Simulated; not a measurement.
# Cs2Gd2Mn2Se6, a composed functional: a self-consistent calculation at fixed positions

Program: an electronic-structure code (development build), plane waves with its own PAW datasets. The cell is disordered. It was generated, and needn't be a real material.

## Input

Lengths are in Å, energies in eV and positions fractional. Keys for the starting density, mixing and convergence are left out.

```yaml
crystal:
  lattice:
    - [7.133084, 1.757823, -0.124931]
    - [1.630194, 7.733096, 0.159066]
    - [0.609933, 0.413442, 7.550113]
  atoms:
    - { symbol: Cs, position: [0.767094, 0.459429, 0.273142] }
    - { symbol: Cs, position: [0.815791, 0.151625, 0.763282] }
    - { symbol: Gd, position: [0.149372, 0.953087, 0.179374] }
    - { symbol: Gd, position: [0.566394, 0.806863, 0.863193] }
    - { symbol: Mn, position: [0.450521, 0.188211, 0.228391] }
    - { symbol: Mn, position: [0.254539, 0.549457, 0.384028] }
    - { symbol: Se, position: [0.411843, 0.496751, 0.975297] }
    - { symbol: Se, position: [0.183922, 0.289811, 0.609591] }
    - { symbol: Se, position: [0.26463, 0.830189, 0.577888] }
    - { symbol: Se, position: [0.621876, 0.877419, 0.459366] }
    - { symbol: Se, position: [0.179298, 0.314245, 0.957885] }
    - { symbol: Se, position: [0.008495, 0.68402, 0.004622] }
kpoints:
  mp_grid: { grid: [3, 3, 3], shift: [0.5, 0.0, 0.5] }
magnetization:
  spin_polarized: false
scf:
  occupations: { method: cold, width: 0.0129 }
hamiltonian:
  pseudopotentials: { kind: paw }
  xc: { exchange: r2scan, correlation: pbesol }
basis:
  ecutwfc: 500
```

## Result

- Free energy: -70809.5490 eV per cell, -5900.7958 eV per atom (its zero depends on the PAW datasets)
- Energy extrapolated to zero smearing: -70809.5490 eV per cell
- Valence electrons: 180
- k-points at the start of the run: 14
- Spin: not polarised

Electrons near each atom are the smooth valence density's integral over a sphere (radii in Å: Cs 1.40, Gd 1.40, Mn 1.40, Se 1.40). The spheres may overlap, only waves up to 11 Å⁻¹ are summed, and the values aren't ionic charges.

| Atom | Electrons |
|---|---|
| Cs 1 | 6.71 |
| Cs 2 | 6.70 |
| Gd 3 | 15.78 |
| Gd 4 | 15.76 |
| Mn 5 | 13.86 |
| Mn 6 | 13.81 |
| Se 7 | 14.98 |
| Se 8 | 14.87 |
| Se 9 | 14.90 |
| Se 10 | 14.89 |
| Se 11 | 14.96 |
| Se 12 | 15.00 |

Long-wave Fourier components of the smooth valence density, as its integral over the cell times exp(-iG·r), in electrons:

| h k l | d, Å | Re | Im |
|---|---|---|---|
| 0 0 1 | 7.549 | 13.2 | -6.88 |
| 0 1 0 | 7.107 | -2.52 | 12.0 |
| 1 0 0 | 6.615 | -12.5 | -50.7 |
| 1 1 0 | 6.408 | -19.6 | 8.01 |
| 0 1 1 | 5.349 | -20.7 | -4.78 |
| 1 1 1 | 5.134 | 17.1 | 2.30 |
| 1 0 1 | 5.075 | 2.59 | 1.84 |
| 0 1 -1 | 5.016 | -14.0 | -2.63 |
| 1 0 -1 | 4.881 | 13.5 | -1.19 |
| 1 1 -1 | 4.670 | -13.7 | 19.8 |
| 1 -1 0 | 4.050 | 8.44 | 19.8 |
| 1 2 0 | 3.909 | 5.15 | -8.08 |
| 0 0 2 | 3.775 | 27.1 | 5.71 |
| 2 1 0 | 3.661 | 16.1 | -10.2 |

This state isn't known to be the ground state.
